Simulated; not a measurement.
# Dy4In2, r2SCAN +U: a self-consistent calculation at fixed positions

Program: an electronic-structure code (development build), plane waves with its own PAW datasets. The cell matches entry 1525488 of the Crystallography Open Database, at 1.038 times its volume per atom.

## Input

Lengths are in Å, energies in eV and positions fractional. Keys for the starting density, mixing and convergence are left out.

```yaml
crystal:
  lattice:
    - [5.40923543, 0.0, 0.0]
    - [-2.70461771, 4.68453152, 0.0]
    - [0.0, 0.0, 6.75977259]
  atoms:
    - { symbol: Dy, position: [0.3333, 0.6667, 0.75], spin: 5.0 }
    - { symbol: Dy, position: [0.6666, 0.3333, 0.25], spin: 5.0 }
    - { symbol: In, position: [0.3333, 0.6667, 0.25] }
    - { symbol: In, position: [0.6666, 0.3333, 0.75] }
    - { symbol: Dy, position: [0.0, 0.0, 0.0], spin: 5.0 }
    - { symbol: Dy, position: [0.0, 0.0, 0.5], spin: 5.0 }
kpoints:
  mp_grid: { grid: [4, 4, 3], shift: [0.0, 0.0, 0.5] }
magnetization:
  spin_polarized: true
scf:
  occupations: { method: fermi_dirac }
hamiltonian:
  pseudopotentials: { kind: paw }
  xc: r2scan
  hubbard:
    projectors: all-electron-ortho-atomic
    sites: [{ species: Dy, l: f, u_eff: 6.78 }]
basis:
  ecutwfc: 500
```

## Result

- Free energy: -53698.1149 eV per cell, -8949.6858 eV per atom (its zero depends on the PAW datasets)
- Energy extrapolated to zero smearing: -53698.0270 eV per cell
- Valence electrons: 106
- k-points at the start of the run: 26 (the crystal's symmetry wasn't imposed)
- Spin: collinear
- Total spin moment of the cell: about 22.1 μB

Electrons near each atom are the smooth valence density's integral over a sphere (radii in Å: Dy 1.40, In 1.40). The spheres may overlap, only waves up to 11 Å⁻¹ are summed, and the values aren't ionic charges. The spin moments are the program's own, from other spheres that don't overlap.

| Atom | Electrons | Spin moment, μB |
|---|---|---|
| Dy 1 | 17.68 | 5.25 |
| Dy 2 | 17.68 | 5.25 |
| In 3 | 11.57 | -0.12 |
| In 4 | 11.57 | -0.12 |
| Dy 5 | 17.67 | 5.42 |
| Dy 6 | 17.68 | 5.45 |

Long-wave Fourier components of the smooth valence density, as its integral over the cell times exp(-iG·r), in electrons:

| h k l | d, Å | Re | Im |
|---|---|---|---|
| 1 0 0 | 4.684 | 5.69 | -0.01 |
| 1 -1 0 | 4.684 | 5.69 | -0.01 |
| 0 1 0 | 4.684 | 5.70 | 0.00 |
| 1 0 1 | 3.850 | 9.19 | 0.00 |
| 1 0 -1 | 3.850 | -9.20 | 0.00 |
| 1 -1 1 | 3.850 | -9.20 | 0.00 |
| 1 -1 -1 | 3.850 | 9.19 | 0.00 |
| 0 1 1 | 3.850 | -9.20 | 0.00 |
| 0 1 -1 | 3.850 | 9.20 | 0.00 |
| 0 0 2 | 3.380 | -16.9 | 0.00 |
| 1 0 2 | 2.741 | 41.7 | 0.01 |
| 1 0 -2 | 2.741 | 41.7 | 0.01 |
| 1 -1 2 | 2.741 | 41.7 | 0.01 |
| 1 -1 -2 | 2.741 | 41.7 | 0.01 |

This state isn't known to be the ground state. An open f shell has many self-consistent states, and a run often ends in a higher one.
